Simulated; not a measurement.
# F6CdTi, PBE +U: a self-consistent calculation at fixed positions

Program: an electronic-structure code (development build), plane waves with its own PAW datasets. The cell is strained, with displaced atoms. It was generated, and needn't be a real material.

## Input

Lengths are in Å, energies in eV and positions fractional. Keys for the starting density, mixing and convergence are left out.

```yaml
crystal:
  lattice:
    - [5.373274, -0.145395, 0.084661]
    - [-2.812553, 4.669649, 0.061867]
    - [-2.653899, 1.71119, 4.80207]
  atoms:
    - { symbol: F, position: [0.381817, 0.954351, 0.20021] }
    - { symbol: F, position: [0.028321, 0.205598, 0.215343] }
    - { symbol: F, position: [0.78181, 0.616443, 0.214869] }
    - { symbol: F, position: [0.623248, 0.043562, 0.788035] }
    - { symbol: F, position: [0.960675, 0.776937, 0.790336] }
    - { symbol: F, position: [0.209449, 0.372597, 0.789271] }
    - { symbol: Cd, position: [0.998188, 0.993179, 0.995666] }
    - { symbol: Ti, position: [0.495381, 0.51105, 0.487527] }
kpoints:
  mp_grid: { grid: [4, 4, 4], shift: [0.5, 0.5, 0.5] }
magnetization:
  spin_polarized: true
scf:
  occupations: { method: methfessel_paxton, width: 0.0645 }
hamiltonian:
  pseudopotentials: { kind: paw }
  xc: pbe
  hubbard:
    projectors: all-electron-ortho-atomic
    sites: [{ species: Ti, l: d, u_eff: 3.91 }]
basis:
  ecutwfc: 420
```

## Result

- Free energy: -15597.8826 eV per cell, -1949.7353 eV per atom (its zero depends on the PAW datasets)
- Energy extrapolated to zero smearing: -15597.8826 eV per cell
- Valence electrons: 74
- k-points at the start of the run: 32
- Spin: collinear
- Total spin moment of the cell: about 0.0 μB

Electrons near each atom are the smooth valence density's integral over a sphere (radii in Å: F 0.96, Cd 1.40, Ti 1.40). The spheres may overlap, only waves up to 11 Å⁻¹ are summed, and the values aren't ionic charges. The spin moments are the program's own, from other spheres that don't overlap.

| Atom | Electrons | Spin moment, μB |
|---|---|---|
| F 1 | 6.71 | -0.11 |
| F 2 | 6.67 | -0.08 |
| F 3 | 6.75 | -0.16 |
| F 4 | 6.70 | -0.14 |
| F 5 | 6.70 | -0.08 |
| F 6 | 6.76 | -0.17 |
| Cd 7 | 20.38 | -0.36 |
| Ti 8 | 9.92 | 0.96 |

Eigenvalues of the Hubbard occupation matrices (spin up; spin down):

- Ti 8 3d: 0.04 0.07 0.12 0.29 0.98; 0.03 0.04 0.04 0.12 0.13

Long-wave Fourier components of the smooth valence density, as the integral over the cell of the density times exp(-iG·r), in electrons:

| h k l | d, Å | Re | Im |
|---|---|---|---|
| 0 0 1 | 4.804 | 17.0 | -0.22 |
| 1 -1 -1 | 4.502 | 12.0 | -1.16 |
| 1 0 0 | 4.380 | 13.4 | 0.59 |
| 0 1 0 | 4.315 | 13.2 | 1.20 |
| 1 -1 0 | 3.975 | 24.2 | 0.43 |
| 0 1 1 | 3.954 | 25.2 | 1.15 |
| 1 0 -1 | 3.747 | 23.1 | -1.09 |
| 1 0 1 | 2.890 | 21.6 | 1.22 |
| 1 -1 -2 | 2.862 | 21.0 | -2.67 |
| 0 1 -1 | 2.772 | 20.8 | -0.44 |
| 1 -2 -1 | 2.723 | 5.08 | -0.02 |
| 2 -1 -1 | 2.683 | 3.13 | 0.14 |
| 1 1 0 | 2.596 | 5.03 | -0.08 |
| 0 1 2 | 2.493 | 1.88 | 0.00 |

This state isn't known to be the ground state.
